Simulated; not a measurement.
# As2Cd2Ca, r2SCAN: a self-consistent calculation at fixed positions

Program: an electronic-structure code (development build), plane waves with its own PAW datasets. The cell matches entry 7221220 of the Crystallography Open Database, at 1.006 times its volume per atom.

## Input

Lengths are in Å, energies in eV and positions fractional. Keys for the starting density, mixing and convergence are left out.

```yaml
crystal:
  lattice:
    - [4.400244, 0.0, 0.0]
    - [-2.200122, 3.810725, 0.0]
    - [0.0, 0.0, 7.199124]
  atoms:
    - { symbol: As, position: [0.3333, 0.6667, 0.2382] }
    - { symbol: As, position: [0.6667, 0.3333, 0.7618] }
    - { symbol: Cd, position: [0.3333, 0.6667, 0.6331] }
    - { symbol: Cd, position: [0.6667, 0.3333, 0.3669] }
    - { symbol: Ca, position: [0.0, 0.0, 0.0] }
kpoints:
  mp_grid: { grid: [5, 5, 3], shift: [0.0, 0.0, 0.0] }
magnetization:
  spin_polarized: false
scf:
  occupations: { method: fermi_dirac, width: 0.0263 }
  lower_state_search: "off"
hamiltonian:
  pseudopotentials: { kind: paw }
  xc: r2scan
basis:
  ecutwfc: 500
```

## Result

- Free energy: -28090.8938 eV per cell, -5618.1788 eV per atom (its zero depends on the PAW datasets)
- Energy extrapolated to zero smearing: -28090.8938 eV per cell
- Valence electrons: 80
- k-points at the start of the run: 24
- Spin: not polarised

Electrons near each atom are the smooth valence density's integral over a sphere (radii in Å: As 1.40, Cd 1.40, Ca 1.40). The spheres may overlap, only waves up to 11 Å⁻¹ are summed, and the values aren't ionic charges.

| Atom | Electrons |
|---|---|
| As 1 | 14.19 |
| As 2 | 14.19 |
| Cd 3 | 18.74 |
| Cd 4 | 18.74 |
| Ca 5 | 8.38 |

Long-wave Fourier components of the smooth valence density, as its integral over the cell times exp(-iG·r), in electrons:

| h k l | d, Å | Re | Im |
|---|---|---|---|
| 0 0 1 | 7.199 | -13.9 | 0.00 |
| 0 1 0 | 3.811 | -20.4 | 0.00 |
| 1 0 0 | 3.811 | -20.4 | 0.00 |
| 1 -1 0 | 3.811 | -20.4 | 0.00 |
| 0 0 2 | 3.600 | -19.0 | 0.00 |
| 0 1 1 | 3.368 | 15.2 | 0.00 |
| 0 1 -1 | 3.368 | 14.7 | 0.00 |
| 1 0 1 | 3.368 | 14.7 | 0.00 |
| 1 0 -1 | 3.368 | 15.2 | 0.00 |
| 1 -1 1 | 3.368 | 15.2 | 0.00 |
| 1 -1 -1 | 3.368 | 14.7 | 0.00 |
| 0 1 2 | 2.617 | 38.5 | 0.00 |
| 0 1 -2 | 2.617 | -8.11 | 0.00 |
| 1 0 2 | 2.617 | -8.11 | 0.00 |

This state isn't known to be the ground state.
